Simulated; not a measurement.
# Hg2Ca6In, PBE: a self-consistent calculation at fixed positions

Program: an electronic-structure code (development build), plane waves with its own PAW datasets. The cell is a crystal's, with a point defect. It was generated, and needn't be a real material.

## Input

Lengths are in Å, energies in eV and positions fractional. Keys for the starting density, mixing and convergence are left out.

```yaml
crystal:
  lattice:
    - [5.897219, -0.002556, -0.060696]
    - [-2.950823, 4.981646, 0.031228]
    - [-0.107281, 0.001795, 9.998247]
  atoms:
    - { symbol: Hg, position: [0.33825, 0.630823, 0.249839] }
    - { symbol: Hg, position: [0.664648, 0.321894, 0.760364] }
    - { symbol: Ca, position: [0.982636, 0.99021, 0.260684] }
    - { symbol: Ca, position: [0.01355, 0.020668, 0.755894] }
    - { symbol: Ca, position: [0.329742, 0.683089, 0.575833] }
    - { symbol: Ca, position: [0.68271, 0.328321, 0.079437] }
    - { symbol: Ca, position: [0.326414, 0.657308, 0.907906] }
    - { symbol: Ca, position: [0.652105, 0.320765, 0.428688] }
    - { symbol: In, position: [0.179338, 0.98231, 0.988786] }
kpoints:
  mp_grid: { grid: [4, 4, 2], shift: [0.5, 0.0, 0.0] }
magnetization:
  spin_polarized: false
scf:
  occupations: { method: fermi_dirac }
  lower_state_search: "off"
hamiltonian:
  pseudopotentials: { kind: paw }
  xc: pbe
basis:
  ecutwfc: 420
```

## Result

- Free energy: -44126.3013 eV per cell, -4902.9224 eV per atom (its zero depends on the PAW datasets)
- Energy extrapolated to zero smearing: -44126.1783 eV per cell
- Valence electrons: 113
- k-points at the start of the run: 16
- Spin: not polarised

Electrons near each atom are the smooth valence density's integral over a sphere (radii in Å: Hg 1.40, Ca 1.40, In 1.40). The spheres may overlap, only waves up to 11 Å⁻¹ are summed, and the values aren't ionic charges.

| Atom | Electrons |
|---|---|
| Hg 1 | 18.54 |
| Hg 2 | 18.55 |
| Ca 3 | 8.39 |
| Ca 4 | 8.52 |
| Ca 5 | 8.36 |
| Ca 6 | 8.45 |
| Ca 7 | 8.52 |
| Ca 8 | 8.35 |
| In 9 | 11.75 |

Long-wave Fourier components of the smooth valence density, as its integral over the cell times exp(-iG·r), in electrons:

| h k l | d, Å | Re | Im |
|---|---|---|---|
| 0 0 1 | 9.997 | 12.6 | 1.72 |
| 1 -1 0 | 5.076 | -11.7 | -7.07 |
| 1 0 0 | 5.072 | -12.4 | -9.52 |
| 0 0 2 | 4.998 | -21.8 | 5.56 |
| 0 1 0 | 4.980 | -7.22 | -2.43 |
| 1 -1 -1 | 4.560 | -15.4 | -4.97 |
| 1 0 -1 | 4.556 | 18.3 | -7.99 |
| 1 -1 1 | 4.493 | 20.6 | -14.1 |
| 1 0 1 | 4.491 | -8.23 | -7.09 |
| 0 1 1 | 4.458 | 23.5 | 3.67 |
| 0 1 -1 | 4.457 | -6.91 | -4.46 |
| 1 -1 -2 | 3.594 | -7.48 | -13.5 |
| 1 0 -2 | 3.592 | -1.70 | -7.25 |
| 1 -1 2 | 3.529 | -3.94 | -9.85 |

This state isn't known to be the ground state.
